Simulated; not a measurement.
# Bi4Fe4O12, PBE +U: a self-consistent calculation at fixed positions

Program: an electronic-structure code (development build), plane waves with its own PAW datasets. The cell matches entry 2102917 of the Crystallography Open Database, at 0.977 times its volume per atom.

## Input

Lengths are in Å, energies in eV and positions fractional. Keys for the starting density, mixing and convergence are left out.

```yaml
crystal:
  lattice:
    - [2.78435, -1.6075352, 9.243052]
    - [-2.78435, 1.60754512, 4.621526]
    - [2.78435, 4.82262544, 0.0]
  atoms:
    - { symbol: Bi, position: [0.0, 0.0, 0.0] }
    - { symbol: Bi, position: [0.5, 0.0, 0.5] }
    - { symbol: Bi, position: [0.0, 0.5, 0.5] }
    - { symbol: Bi, position: [0.5, 0.5, 0.0] }
    - { symbol: Fe, position: [0.22236, 0.22236, 0.0], spin: 4.0 }
    - { symbol: Fe, position: [0.72236, 0.22236, 0.5], spin: -4.0 }
    - { symbol: Fe, position: [0.22236, 0.72236, 0.5], spin: 4.0 }
    - { symbol: Fe, position: [0.72236, 0.72236, 0.0], spin: -4.0 }
    - { symbol: O, position: [0.17039, 0.52224, 0.23285] }
    - { symbol: O, position: [0.67039, 0.52224, 0.73285] }
    - { symbol: O, position: [0.22989, 0.40324, 0.70765] }
    - { symbol: O, position: [0.72989, 0.40324, 0.20765] }
    - { symbol: O, position: [0.46274, 0.93754, 0.0595] }
    - { symbol: O, position: [0.96274, 0.93754, 0.5595] }
    - { symbol: O, position: [0.17039, 0.02224, 0.26715] }
    - { symbol: O, position: [0.67039, 0.02224, 0.76715] }
    - { symbol: O, position: [0.22989, 0.90324, 0.79235] }
    - { symbol: O, position: [0.72989, 0.90324, 0.29235] }
    - { symbol: O, position: [0.46274, 0.43754, 0.4405] }
    - { symbol: O, position: [0.96274, 0.43754, 0.9405] }
kpoints:
  mp_grid: { grid: [3, 4, 3], shift: [0.0, 0.0, 0.0] }
magnetization:
  spin_polarized: true
scf:
  occupations: { method: fermi_dirac, width: 0.0154 }
hamiltonian:
  pseudopotentials: { kind: paw }
  xc: pbe
  hubbard:
    projectors: all-electron-ortho-atomic
    sites: [{ species: Fe, l: d, u: 7.52, j: 0.63 }]
basis:
  ecutwfc: 420
```

## Result

- Free energy: -74301.1930 eV per cell, -3715.0597 eV per atom (its zero depends on the PAW datasets)
- Energy extrapolated to zero smearing: -74301.1930 eV per cell
- Valence electrons: 196
- k-points at the start of the run: 19 (the crystal's symmetry wasn't imposed)
- Spin: collinear
- Total spin moment of the cell: about 0.0 μB

Electrons near each atom are the smooth valence density's integral over a sphere (radii in Å: Bi 1.40, Fe 1.40, O 0.95). The spheres may overlap, only waves up to 11 Å⁻¹ are summed, and the values aren't ionic charges. The spin moments are the program's own, from other spheres that don't overlap.

| Atom | Electrons | Spin moment, μB |
|---|---|---|
| Bi 1 | 12.64 | 0.00 |
| Bi 2 | 12.64 | 0.00 |
| Bi 3 | 12.64 | 0.00 |
| Bi 4 | 12.64 | 0.00 |
| Fe 5 | 15.82 | -3.89 |
| Fe 6 | 15.82 | -3.89 |
| Fe 7 | 15.82 | 3.89 |
| Fe 8 | 15.82 | 3.89 |
| O 9 | 5.70 | -0.04 |
| O 10 | 5.70 | -0.04 |
| O 11 | 5.70 | -0.04 |
| O 12 | 5.70 | -0.04 |
| O 13 | 5.70 | -0.04 |
| O 14 | 5.70 | -0.04 |
| O 15 | 5.70 | 0.04 |
| O 16 | 5.70 | 0.04 |
| O 17 | 5.70 | 0.04 |
| O 18 | 5.70 | 0.04 |
| O 19 | 5.70 | 0.04 |
| O 20 | 5.70 | 0.04 |

Long-wave Fourier components of the smooth valence density, as its integral over the cell times exp(-iG·r), in electrons:

| h k l | d, Å | Re | Im |
|---|---|---|---|
| 1 1 -1 | 3.959 | -20.6 | -30.3 |
| 2 0 0 | 3.959 | -20.6 | -30.3 |
| 1 1 1 | 3.959 | -20.6 | -30.3 |
| 2 2 0 | 2.815 | 52.9 | 15.5 |
| 3 1 1 | 2.815 | 52.9 | 15.5 |
| 3 1 -1 | 2.815 | 52.9 | 15.5 |
| 1 -1 1 | 2.784 | 52.5 | 0.00 |
| 0 0 2 | 2.784 | 52.5 | 0.00 |
| 1 -1 -1 | 2.784 | 52.5 | 0.00 |
| 1 2 -1 | 2.385 | 16.0 | -13.6 |
| 3 0 1 | 2.385 | -16.0 | 13.6 |
| 1 2 1 | 2.385 | -16.0 | 13.6 |
| 2 1 2 | 2.385 | 16.0 | -13.6 |
| 2 1 -2 | 2.385 | -16.0 | 13.6 |

This state isn't known to be the ground state.
